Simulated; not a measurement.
# Cd2Os2, r2SCAN: a self-consistent calculation at fixed positions

Program: an electronic-structure code (development build), plane waves with its own PAW datasets. The cell is a known structure type with other elements put in, at an estimated volume. It was generated, and needn't be a real material.

## Input

Lengths are in Å, energies in eV and positions fractional. Keys for the starting density, mixing and convergence are left out.

```yaml
crystal:
  lattice:
    - [4.355018, 0.0, 0.0]
    - [-2.177509, 3.771558, 0.0]
    - [0.0, 0.0, 5.446232]
  atoms:
    - { symbol: Cd, position: [0.3333, 0.6667, 0.25] }
    - { symbol: Cd, position: [0.6666, 0.3333, 0.75] }
    - { symbol: Os, position: [0.0, 0.0, 0.0] }
    - { symbol: Os, position: [0.0, 0.0, 0.5] }
kpoints:
  mp_grid: { grid: [5, 5, 4], shift: [0.0, 0.0, 0.0] }
magnetization:
  spin_polarized: false
scf:
  occupations: { method: gaussian, width: 0.0585 }
  lower_state_search: "off"
hamiltonian:
  pseudopotentials: { kind: paw }
  xc: r2scan
basis:
  ecutwfc: 500
```

## Result

- Free energy: -39325.9195 eV per cell, -9831.4799 eV per atom (its zero depends on the PAW datasets)
- Energy extrapolated to zero smearing: -39325.9131 eV per cell
- Valence electrons: 72
- k-points at the start of the run: 27
- Spin: not polarised

Electrons near each atom are the smooth valence density's integral over a sphere (radii in Å: Cd 1.40, Os 1.40). The spheres may overlap, only waves up to 11 Å⁻¹ are summed, and the values aren't ionic charges.

| Atom | Electrons |
|---|---|
| Cd 1 | 18.79 |
| Cd 2 | 18.79 |
| Os 3 | 14.61 |
| Os 4 | 14.61 |

Long-wave Fourier components of the smooth valence density, as its integral over the cell times exp(-iG·r), in electrons:

| h k l | d, Å | Re | Im |
|---|---|---|---|
| 0 1 0 | 3.772 | 6.67 | 0.00 |
| 1 0 0 | 3.772 | 6.66 | 0.00 |
| 1 -1 0 | 3.772 | 6.66 | 0.00 |
| 0 1 1 | 3.101 | 23.7 | 0.00 |
| 0 1 -1 | 3.101 | -23.7 | 0.00 |
| 1 0 1 | 3.101 | -23.7 | -0.01 |
| 1 0 -1 | 3.101 | 23.7 | 0.01 |
| 1 -1 1 | 3.101 | 23.7 | 0.01 |
| 1 -1 -1 | 3.101 | -23.7 | -0.01 |
| 0 0 2 | 2.723 | -8.71 | 0.00 |
| 0 1 2 | 2.208 | 22.6 | 0.00 |
| 0 1 -2 | 2.208 | 22.6 | 0.00 |
| 1 0 2 | 2.208 | 22.6 | 0.00 |
| 1 0 -2 | 2.208 | 22.6 | 0.00 |

This state isn't known to be the ground state.
